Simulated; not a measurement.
# F6MgPd, a composed functional: a self-consistent calculation at fixed positions

Program: an electronic-structure code (development build), plane waves with its own PAW datasets. The cell is strained, with displaced atoms. It was generated, and needn't be a real material.

## Input

Lengths are in Å, energies in eV and positions fractional. Keys for the starting density, mixing and convergence are left out.

```yaml
crystal:
  lattice:
    - [2.333839, 4.115024, -0.096141]
    - [-2.633633, 4.28811, -0.078906]
    - [0.08438, -2.892232, 4.532686]
  atoms:
    - { symbol: F, position: [0.238198, 0.635492, 0.779688] }
    - { symbol: F, position: [0.900514, 0.237419, 0.772112] }
    - { symbol: F, position: [0.644962, 0.875328, 0.771075] }
    - { symbol: F, position: [0.784443, 0.350749, 0.238029] }
    - { symbol: F, position: [0.10142, 0.753985, 0.230489] }
    - { symbol: F, position: [0.362826, 0.085836, 0.173584] }
    - { symbol: Mg, position: [0.521264, 0.483166, 0.496426] }
    - { symbol: Pd, position: [0.022228, 0.99708, 0.035351] }
kpoints:
  mp_grid: { grid: [3, 3, 2], shift: [0, 0, 0] }
magnetization:
  spin_polarized: false
scf:
  occupations: { method: fermi_dirac }
hamiltonian:
  pseudopotentials: { kind: paw }
  xc: { preset: r2scan0, exx: 0.339 }
basis:
  ecutwfc: 500
```

## Result

The hybrid ran on the mesh above. Its free energy and density were then corrected to a 5×4×4 mesh, by adding the change that an r2SCAN run showed between the two meshes.

- Free energy: -13763.6147 eV per cell, -1720.4518 eV per atom (its zero depends on the PAW datasets)
- Valence electrons: 70
- k-points at the start of the run: 10
- Spin: not polarised

Electrons near each atom are the smooth valence density's integral over a sphere (radii in Å: F 0.96, Mg 1.40, Pd 1.40). The spheres may overlap, only waves up to 11 Å⁻¹ are summed, and the values aren't ionic charges.

| Atom | Electrons |
|---|---|
| F 1 | 6.83 |
| F 2 | 6.77 |
| F 3 | 6.86 |
| F 4 | 6.92 |
| F 5 | 6.85 |
| F 6 | 7.07 |
| Mg 7 | 9.43 |
| Pd 8 | 19.95 |

Long-wave Fourier components of the smooth valence density, as its integral over the cell times exp(-iG·r), in electrons:

| h k l | d, Å | Re | Im |
|---|---|---|---|
| 0 0 1 | 4.471 | 12.7 | -2.51 |
| 0 1 0 | 4.169 | 8.40 | 0.33 |
| 1 1 -1 | 4.049 | 6.15 | 1.88 |
| 1 0 0 | 3.926 | 9.37 | -0.73 |
| 0 1 -1 | 3.706 | 26.3 | 3.57 |
| 1 0 -1 | 3.569 | 23.0 | -1.22 |
| 1 1 0 | 3.490 | 23.8 | -2.93 |
| 1 1 -2 | 2.673 | 12.5 | -0.27 |
| 0 1 1 | 2.651 | 14.5 | -1.96 |
| 1 0 1 | 2.571 | 11.6 | -6.86 |
| 1 2 -1 | 2.511 | 1.44 | 0.74 |
| 1 -1 0 | 2.479 | 1.83 | -1.89 |
| 2 1 -1 | 2.364 | 3.18 | -0.66 |
| 0 1 -2 | 2.305 | 3.44 | 5.21 |

This state isn't known to be the ground state.
